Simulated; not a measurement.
# In2O6B2, a composed functional: a self-consistent calculation at fixed positions

Program: an electronic-structure code (development build), plane waves with its own PAW datasets. The cell is a slab in vacuum. It was generated, and needn't be a real material.

## Input

Lengths are in Å, energies in eV and positions fractional. Keys for the starting density, mixing and convergence are left out.

```yaml
crystal:
  lattice:
    - [4.710675, 0.0, 0.0]
    - [2.304859, 4.071964, 0.0]
    - [0.0, 0.0, 16.524898]
  atoms:
    - { symbol: In, position: [0.931481, 0.99319, 0.025706] }
    - { symbol: In, position: [0.266973, 0.305043, 0.170946] }
    - { symbol: O, position: [0.657674, 0.217901, 0.257894] }
    - { symbol: O, position: [0.952221, 0.672446, 0.26157] }
    - { symbol: O, position: [0.235493, 0.957867, 0.266305] }
    - { symbol: O, position: [0.947029, 0.308207, 0.109512] }
    - { symbol: O, position: [0.623713, 0.954937, 0.111585] }
    - { symbol: O, position: [0.323204, 0.602656, 0.122771] }
    - { symbol: B, position: [0.966504, 0.938648, 0.261475] }
    - { symbol: B, position: [0.613714, 0.616549, 0.121427] }
kpoints:
  mp_grid: { grid: [5, 5, 1], shift: [0.5, 0.5, 0.0] }
magnetization:
  spin_polarized: false
scf:
  occupations: { method: fermi_dirac }
  lower_state_search: "off"
hamiltonian:
  pseudopotentials: { kind: paw }
  xc: { exchange: pbe, correlation: none }
basis:
  ecutwfc: 420
```

## Result

- Free energy: -14709.1604 eV per cell, -1470.9160 eV per atom (its zero depends on the PAW datasets)
- Energy extrapolated to zero smearing: -14709.0771 eV per cell
- Valence electrons: 68
- k-points at the start of the run: 13
- Spin: not polarised

Electrons near each atom are the smooth valence density's integral over a sphere (radii in Å: In 1.40, O 0.95, B 1.15). The spheres may overlap, only waves up to 11 Å⁻¹ are summed, and the values aren't ionic charges.

| Atom | Electrons |
|---|---|
| In 1 | 11.50 |
| In 2 | 12.88 |
| O 3 | 5.67 |
| O 4 | 5.80 |
| O 5 | 5.74 |
| O 6 | 5.95 |
| O 7 | 5.81 |
| O 8 | 6.04 |
| B 9 | 5.97 |
| B 10 | 3.93 |

Long-wave Fourier components of the smooth valence density, as the integral over the cell of the density times exp(-iG·r), in electrons:

| h k l | d, Å | Re | Im |
|---|---|---|---|
| 0 0 1 | 16.525 | 32.3 | -47.6 |
| 0 0 2 | 8.262 | -12.7 | -30.2 |
| 0 0 3 | 5.508 | -7.48 | -1.15 |
| 0 0 4 | 4.131 | 3.45 | -6.31 |
| 1 0 0 | 4.099 | 9.40 | -2.51 |
| 0 1 0 | 4.072 | 9.13 | -5.92 |
| 1 1 0 | 4.056 | 3.27 | 9.60 |
| 1 0 1 | 3.979 | 0.51 | -1.73 |
| 1 0 -1 | 3.979 | 11.3 | 4.01 |
| 0 1 1 | 3.954 | 0.49 | -5.65 |
| 0 1 -1 | 3.954 | 10.9 | -1.40 |
| 1 1 1 | 3.939 | 10.1 | 6.88 |
| 1 1 -1 | 3.939 | -2.45 | 1.98 |
| 1 0 2 | 3.672 | 0.18 | 9.12 |

This state isn't known to be the ground state.
